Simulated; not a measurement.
# Sr2CuO2Br2Ge2Te2, r2SCAN: a self-consistent calculation at fixed positions

Program: an electronic-structure code (development build), plane waves with its own PAW datasets. The cell is a stack of two films. It was generated, and needn't be a real material.

## Input

Lengths are in Å, energies in eV and positions fractional. Keys for the starting density, mixing and convergence are left out.

```yaml
crystal:
  lattice:
    - [7.596225, 0.04659, 0.016844]
    - [0.425176, -4.103214, 0.03805]
    - [0.020207, -0.082292, 9.06119]
  atoms:
    - { symbol: Sr, position: [0.577584, 0.466918, 0.069436] }
    - { symbol: Sr, position: [0.179112, 0.66972, 0.164514] }
    - { symbol: Cu, position: [0.428019, 0.06671, 0.365124] }
    - { symbol: O, position: [0.36202, 0.069081, 0.124311] }
    - { symbol: O, position: [0.421547, 0.556477, 0.368761] }
    - { symbol: Br, position: [0.153127, 0.205663, 0.447761] }
    - { symbol: Br, position: [0.70136, 0.892895, 0.302208] }
    - { symbol: Ge, position: [0.89947, 0.129749, 0.651948] }
    - { symbol: Ge, position: [0.398098, 0.617382, 0.842754] }
    - { symbol: Te, position: [0.409005, 0.130426, 0.661129] }
    - { symbol: Te, position: [0.918405, 0.629246, 0.849961] }
kpoints:
  mp_grid: { grid: [3, 5, 2], shift: [0.0, 0.5, 0.0] }
magnetization:
  spin_polarized: false
scf:
  occupations: { method: fermi_dirac }
  lower_state_search: "off"
hamiltonian:
  pseudopotentials: { kind: paw }
  xc: r2scan
basis:
  ecutwfc: 500
```

## Result

- Free energy: -43061.4358 eV per cell, -3914.6760 eV per atom (its zero depends on the PAW datasets)
- Energy extrapolated to zero smearing: -43061.3742 eV per cell
- Valence electrons: 125
- k-points at the start of the run: 16
- Spin: not polarised

Electrons near each atom are the smooth valence density's integral over a sphere (radii in Å: Sr 1.40, Cu 1.40, O 0.95, Br 1.40, Ge 1.40, Te 1.40). The spheres may overlap, only waves up to 11 Å⁻¹ are summed, and the values aren't ionic charges.

| Atom | Electrons |
|---|---|
| Sr 1 | 8.18 |
| Sr 2 | 8.11 |
| Cu 3 | 19.00 |
| O 4 | 5.62 |
| O 5 | 5.57 |
| Br 6 | 6.26 |
| Br 7 | 6.25 |
| Ge 8 | 12.54 |
| Ge 9 | 12.91 |
| Te 10 | 14.14 |
| Te 11 | 14.15 |

Long-wave Fourier components of the smooth valence density, as its integral over the cell times exp(-iG·r), in electrons:

| h k l | d, Å | Re | Im |
|---|---|---|---|
| 0 0 1 | 9.060 | -6.88 | 4.87 |
| 1 0 0 | 7.561 | -27.0 | -18.8 |
| 1 0 1 | 5.812 | -4.61 | 23.9 |
| 1 0 -1 | 5.797 | 16.5 | -13.0 |
| 0 0 2 | 4.530 | -18.9 | 11.9 |
| 0 1 0 | 4.105 | 9.29 | -4.75 |
| 1 0 2 | 3.890 | 5.66 | -10.3 |
| 1 0 -2 | 3.881 | -1.64 | 12.0 |
| 2 0 0 | 3.780 | 23.2 | 46.6 |
| 0 1 1 | 3.765 | -28.2 | 13.9 |
| 1 1 0 | 3.764 | -12.4 | 3.34 |
| 0 1 -1 | 3.714 | -29.1 | 32.8 |
| 1 1 1 | 3.498 | 12.8 | 12.1 |
| 2 0 1 | 3.492 | -29.7 | 0.16 |

This state isn't known to be the ground state.
